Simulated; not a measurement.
# Dy4Br8Ni4, a composed functional: a self-consistent calculation at fixed positions

Program: an electronic-structure code (development build), plane waves with its own PAW datasets. The cell is disordered. It was generated, and needn't be a real material.

## Input

Lengths are in Å, energies in eV and positions fractional. Keys for the starting density, mixing and convergence are left out.

```yaml
crystal:
  lattice:
    - [8.023748, -0.600614, -1.251183]
    - [-0.203401, 7.328527, 0.654735]
    - [1.50515, -0.050904, 6.717366]
  atoms:
    - { symbol: Dy, position: [0.70447, 0.337498, 0.448242] }
    - { symbol: Dy, position: [0.104042, 0.359849, 0.870903] }
    - { symbol: Dy, position: [0.056573, 0.007299, 0.332651] }
    - { symbol: Dy, position: [0.136144, 0.496963, 0.354176] }
    - { symbol: Br, position: [0.745797, 0.515308, 0.01655] }
    - { symbol: Br, position: [0.706756, 0.759755, 0.287357] }
    - { symbol: Br, position: [0.900982, 0.647191, 0.662927] }
    - { symbol: Br, position: [0.856708, 0.053611, 0.726955] }
    - { symbol: Br, position: [0.438918, 0.612545, 0.054676] }
    - { symbol: Br, position: [0.284272, 0.003397, 0.906154] }
    - { symbol: Br, position: [0.616092, 0.778125, 0.741165] }
    - { symbol: Br, position: [0.333015, 0.20444, 0.561316] }
    - { symbol: Ni, position: [0.497669, 0.311063, 0.869813] }
    - { symbol: Ni, position: [0.02616, 0.745267, 0.996796] }
    - { symbol: Ni, position: [0.309998, 0.773964, 0.621622] }
    - { symbol: Ni, position: [0.475371, 0.995884, 0.307526] }
kpoints:
  mp_grid: { grid: [3, 3, 3], shift: [0.5, 0.0, 0.0] }
magnetization:
  spin_polarized: false
scf:
  occupations: { method: gaussian, width: 0.0507 }
  lower_state_search: "off"
hamiltonian:
  pseudopotentials: { kind: paw }
  xc: { exchange: b88, correlation: lda }
basis:
  ecutwfc: 420
```

## Result

- Free energy: -89027.2361 eV per cell, -5564.2023 eV per atom (its zero depends on the PAW datasets)
- Energy extrapolated to zero smearing: -89027.1367 eV per cell
- Valence electrons: 208
- k-points at the start of the run: 14
- Spin: not polarised

Electrons near each atom are the smooth valence density's integral over a sphere (radii in Å: Dy 1.40, Br 1.40, Ni 1.38). The spheres may overlap, only waves up to 11 Å⁻¹ are summed, and the values aren't ionic charges.

| Atom | Electrons |
|---|---|
| Dy 1 | 17.82 |
| Dy 2 | 17.84 |
| Dy 3 | 17.81 |
| Dy 4 | 17.89 |
| Br 5 | 6.26 |
| Br 6 | 6.17 |
| Br 7 | 6.24 |
| Br 8 | 6.18 |
| Br 9 | 6.19 |
| Br 10 | 6.18 |
| Br 11 | 6.25 |
| Br 12 | 6.23 |
| Ni 13 | 17.20 |
| Ni 14 | 17.25 |
| Ni 15 | 17.16 |
| Ni 16 | 17.10 |

Long-wave Fourier components of the smooth valence density, as its integral over the cell times exp(-iG·r), in electrons:

| h k l | d, Å | Re | Im |
|---|---|---|---|
| 1 0 0 | 8.067 | 7.31 | -24.5 |
| 0 1 0 | 7.288 | -7.62 | 1.64 |
| 0 0 1 | 6.846 | -8.70 | 0.09 |
| 1 -1 0 | 5.762 | -20.4 | -21.1 |
| 1 0 1 | 5.425 | 13.6 | -10.4 |
| 0 1 1 | 5.207 | -9.49 | -11.8 |
| 1 1 0 | 5.112 | -1.32 | 7.30 |
| 1 0 -1 | 5.036 | 3.87 | 4.64 |
| 0 1 -1 | 4.798 | -19.1 | 19.6 |
| 1 -1 -1 | 4.432 | 24.8 | -16.3 |
| 1 -1 1 | 4.385 | 22.0 | -4.74 |
| 1 1 1 | 4.319 | -17.2 | 23.4 |
| 2 0 0 | 4.033 | 23.7 | -26.8 |
| 1 1 -1 | 3.904 | -9.99 | 12.9 |

This state isn't known to be the ground state.
